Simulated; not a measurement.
# Li3PrBi2, PBE: a self-consistent calculation at fixed positions

Program: an electronic-structure code (development build), plane waves with its own PAW datasets. The cell is strained, with displaced atoms. It was generated, and needn't be a real material.

## Input

Lengths are in Å, energies in eV and positions fractional. Keys for the starting density, mixing and convergence are left out.

```yaml
crystal:
  lattice:
    - [2.427396, 4.268946, -0.089395]
    - [-2.301906, 4.196494, 0.020007]
    - [-0.174281, -0.063818, 7.52568]
  atoms:
    - { symbol: Li, position: [0.335253, 0.332573, 0.637858] }
    - { symbol: Li, position: [0.679642, 0.661601, 0.355723] }
    - { symbol: Li, position: [0.98053, 0.996412, 0.50704] }
    - { symbol: Pr, position: [0.0172, 0.986269, 0.011046] }
    - { symbol: Bi, position: [0.302393, 0.356492, 0.25509] }
    - { symbol: Bi, position: [0.64526, 0.679022, 0.766618] }
kpoints:
  mp_grid: { grid: [4, 5, 3], shift: [0.5, 0.5, 0.5] }
magnetization:
  spin_polarized: false
scf:
  occupations: { method: fermi_dirac }
  lower_state_search: "off"
hamiltonian:
  pseudopotentials: { kind: paw }
  xc: pbe
basis:
  ecutwfc: 420
```

## Result

- Free energy: -32345.0966 eV per cell, -5390.8494 eV per atom (its zero depends on the PAW datasets)
- Energy extrapolated to zero smearing: -32344.8247 eV per cell
- Valence electrons: 52
- k-points at the start of the run: 30
- Spin: not polarised

Electrons near each atom are the smooth valence density's integral over a sphere (radii in Å: Li 1.40, Pr 1.40, Bi 1.40). The spheres may overlap, only waves up to 11 Å⁻¹ are summed, and the values aren't ionic charges.

| Atom | Electrons |
|---|---|
| Li 1 | 2.65 |
| Li 2 | 2.65 |
| Li 3 | 2.45 |
| Pr 4 | 10.37 |
| Bi 5 | 13.01 |
| Bi 6 | 12.97 |

Long-wave Fourier components of the smooth valence density, as its integral over the cell times exp(-iG·r), in electrons:

| h k l | d, Å | Re | Im |
|---|---|---|---|
| 0 0 1 | 7.519 | 5.97 | -0.77 |
| 1 1 0 | 4.231 | -2.63 | -0.36 |
| 1 0 0 | 4.178 | -1.84 | -2.18 |
| 0 1 0 | 4.074 | -3.22 | 1.92 |
| 0 0 2 | 3.760 | -11.0 | 1.44 |
| 1 0 -1 | 3.729 | 20.0 | 3.37 |
| 1 1 -1 | 3.712 | -7.80 | -2.33 |
| 1 1 1 | 3.663 | 20.0 | -1.09 |
| 0 1 1 | 3.631 | -7.20 | 3.29 |
| 1 0 1 | 3.579 | -8.01 | -3.13 |
| 0 1 -1 | 3.535 | 18.8 | 0.25 |
| 1 0 -2 | 2.864 | 18.1 | 2.64 |
| 1 1 -2 | 2.832 | 10.5 | 2.39 |
| 0 1 2 | 2.808 | 10.8 | -2.19 |

This state isn't known to be the ground state.
